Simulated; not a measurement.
# Hf2Li4F12, a composed functional: a self-consistent calculation at fixed positions

Program: an electronic-structure code (development build), plane waves with its own PAW datasets. The cell is disordered. It was generated, and needn't be a real material.

## Input

Lengths are in Å, energies in eV and positions fractional. Keys for the starting density, mixing and convergence are left out.

```yaml
crystal:
  lattice:
    - [5.507968, -0.68942, -0.37137]
    - [-0.46591, 6.468954, -0.694104]
    - [-0.004404, -1.055372, 6.797936]
  atoms:
    - { symbol: Hf, position: [0.279143, 0.326715, 0.498257] }
    - { symbol: Hf, position: [0.094133, 0.503717, 0.087697] }
    - { symbol: Li, position: [0.828147, 0.777392, 0.743183] }
    - { symbol: Li, position: [0.915749, 0.95562, 0.165751] }
    - { symbol: Li, position: [0.391399, 0.946717, 0.047215] }
    - { symbol: Li, position: [0.681713, 0.049268, 0.521599] }
    - { symbol: F, position: [0.571587, 0.542124, 0.974107] }
    - { symbol: F, position: [0.880341, 0.475921, 0.42801] }
    - { symbol: F, position: [0.741585, 0.155199, 0.986124] }
    - { symbol: F, position: [0.199865, 0.671767, 0.76846] }
    - { symbol: F, position: [0.285101, 0.908343, 0.359924] }
    - { symbol: F, position: [0.368526, 0.974709, 0.718434] }
    - { symbol: F, position: [0.574735, 0.67443, 0.442935] }
    - { symbol: F, position: [0.346021, 0.245323, 0.855952] }
    - { symbol: F, position: [0.667408, 0.310056, 0.818129] }
    - { symbol: F, position: [0.647298, 0.237731, 0.275984] }
    - { symbol: F, position: [0.026195, 0.153006, 0.754538] }
    - { symbol: F, position: [0.889626, 0.739179, 0.386273] }
kpoints:
  mp_grid: { grid: [4, 3, 3], shift: [0.0, 0.0, 0.0] }
magnetization:
  spin_polarized: false
scf:
  occupations: { method: methfessel_paxton, width: 0.1204 }
  lower_state_search: "off"
hamiltonian:
  pseudopotentials: { kind: paw }
  xc: { exchange: pbe, correlation: pbe }
basis:
  ecutwfc: 420
```

## Result

- Free energy: -41948.6162 eV per cell, -2330.4787 eV per atom (its zero depends on the PAW datasets)
- Energy extrapolated to zero smearing: -41948.6122 eV per cell
- Valence electrons: 148
- k-points at the start of the run: 19
- Spin: not polarised

Electrons near each atom are the smooth valence density's integral over a sphere (radii in Å: Hf 1.40, Li 1.40, F 0.96). The spheres may overlap, only waves up to 11 Å⁻¹ are summed, and the values aren't ionic charges.

| Atom | Electrons |
|---|---|
| Hf 1 | 23.22 |
| Hf 2 | 23.23 |
| Li 3 | 2.32 |
| Li 4 | 2.45 |
| Li 5 | 2.50 |
| Li 6 | 2.54 |
| F 7 | 6.60 |
| F 8 | 6.60 |
| F 9 | 6.63 |
| F 10 | 6.60 |
| F 11 | 6.60 |
| F 12 | 6.59 |
| F 13 | 6.60 |
| F 14 | 6.60 |
| F 15 | 6.60 |
| F 16 | 6.62 |
| F 17 | 6.62 |
| F 18 | 6.64 |

Long-wave Fourier components of the smooth valence density, as its integral over the cell times exp(-iG·r), in electrons:

| h k l | d, Å | Re | Im |
|---|---|---|---|
| 0 0 1 | 6.614 | -5.36 | -1.03 |
| 0 1 0 | 6.168 | -27.6 | -23.1 |
| 1 0 0 | 5.438 | 4.04 | -22.2 |
| 0 1 -1 | 5.282 | -17.2 | -12.7 |
| 1 -1 0 | 4.573 | -8.26 | 0.63 |
| 1 0 -1 | 4.425 | 1.95 | 19.7 |
| 1 0 1 | 4.007 | 16.2 | -0.51 |
| 0 1 1 | 4.002 | 2.89 | 12.5 |
| 1 -1 1 | 3.985 | -27.8 | 17.0 |
| 1 1 0 | 3.717 | -20.0 | 15.6 |
| 1 1 -1 | 3.619 | 9.12 | -2.79 |
| 1 -1 -1 | 3.572 | -29.3 | -2.66 |
| 0 1 -2 | 3.313 | -29.2 | -14.5 |
| 0 0 2 | 3.307 | 18.3 | 14.1 |

This state isn't known to be the ground state.
